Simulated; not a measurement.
# Sr3Cr2Cl8, r2SCAN: a self-consistent calculation at fixed positions

Program: an electronic-structure code (development build), plane waves with its own PAW datasets. The cell is a known structure type with other elements put in, at an estimated volume. It was generated, and needn't be a real material.

## Input

Lengths are in Å, energies in eV and positions fractional. Keys for the starting density, mixing and convergence are left out.

```yaml
crystal:
  lattice:
    - [3.399238, 5.887649, 0.0]
    - [-3.399238, 5.887649, 0.0]
    - [0.0, -3.925099, 8.238758]
  atoms:
    - { symbol: Sr, position: [0.0, 0.0, 0.0] }
    - { symbol: Sr, position: [0.203, 0.203, 0.609] }
    - { symbol: Sr, position: [0.797, 0.797, 0.391] }
    - { symbol: Cr, position: [0.405, 0.405, 0.215] }
    - { symbol: Cr, position: [0.595, 0.595, 0.785] }
    - { symbol: Cl, position: [0.323, 0.323, 0.969] }
    - { symbol: Cl, position: [0.677, 0.677, 0.031] }
    - { symbol: Cl, position: [0.733, 0.225, 0.691] }
    - { symbol: Cl, position: [0.733, 0.733, 0.691] }
    - { symbol: Cl, position: [0.225, 0.733, 0.691] }
    - { symbol: Cl, position: [0.267, 0.775, 0.309] }
    - { symbol: Cl, position: [0.775, 0.267, 0.309] }
    - { symbol: Cl, position: [0.267, 0.267, 0.309] }
kpoints:
  mp_grid: { grid: [3, 3, 3], shift: [0.0, 0.0, 0.0] }
magnetization:
  spin_polarized: false
scf:
  occupations: { method: fermi_dirac, width: 0.0729 }
  lower_state_search: "off"
hamiltonian:
  pseudopotentials: { kind: paw }
  xc: r2scan
basis:
  ecutwfc: 500
```

## Result

- Free energy: -26115.3962 eV per cell, -2008.8766 eV per atom (its zero depends on the PAW datasets)
- Energy extrapolated to zero smearing: -26115.2994 eV per cell
- Valence electrons: 114
- k-points at the start of the run: 6
- Spin: not polarised

Electrons near each atom are the smooth valence density's integral over a sphere (radii in Å: Sr 1.40, Cr 1.40, Cl 1.28). The spheres may overlap, only waves up to 11 Å⁻¹ are summed, and the values aren't ionic charges.

| Atom | Electrons |
|---|---|
| Sr 1 | 7.87 |
| Sr 2 | 7.93 |
| Sr 3 | 7.93 |
| Cr 4 | 14.34 |
| Cr 5 | 14.34 |
| Cl 6 | 6.44 |
| Cl 7 | 6.44 |
| Cl 8 | 6.37 |
| Cl 9 | 6.37 |
| Cl 10 | 6.37 |
| Cl 11 | 6.37 |
| Cl 12 | 6.37 |
| Cl 13 | 6.37 |

Long-wave Fourier components of the smooth valence density, as its integral over the cell times exp(-iG·r), in electrons:

| h k l | d, Å | Re | Im |
|---|---|---|---|
| 0 0 1 | 8.239 | -0.45 | 0.00 |
| 0 1 0 | 5.727 | -14.4 | 0.00 |
| 1 0 0 | 5.727 | -14.4 | 0.00 |
| 1 1 -1 | 5.727 | -14.4 | 0.00 |
| 0 1 -1 | 5.315 | 8.00 | 0.00 |
| 1 0 -1 | 5.315 | 8.00 | 0.00 |
| 1 1 0 | 5.315 | 8.00 | 0.00 |
| 0 1 1 | 4.263 | -17.2 | 0.00 |
| 1 0 1 | 4.263 | -17.2 | 0.00 |
| 1 1 -2 | 4.263 | -17.2 | 0.00 |
| 0 0 2 | 4.119 | -24.3 | 0.00 |
| 0 1 -2 | 3.786 | 25.5 | 0.00 |
| 1 0 -2 | 3.786 | 25.5 | 0.00 |
| 1 1 1 | 3.786 | 25.5 | 0.00 |

This state isn't known to be the ground state.
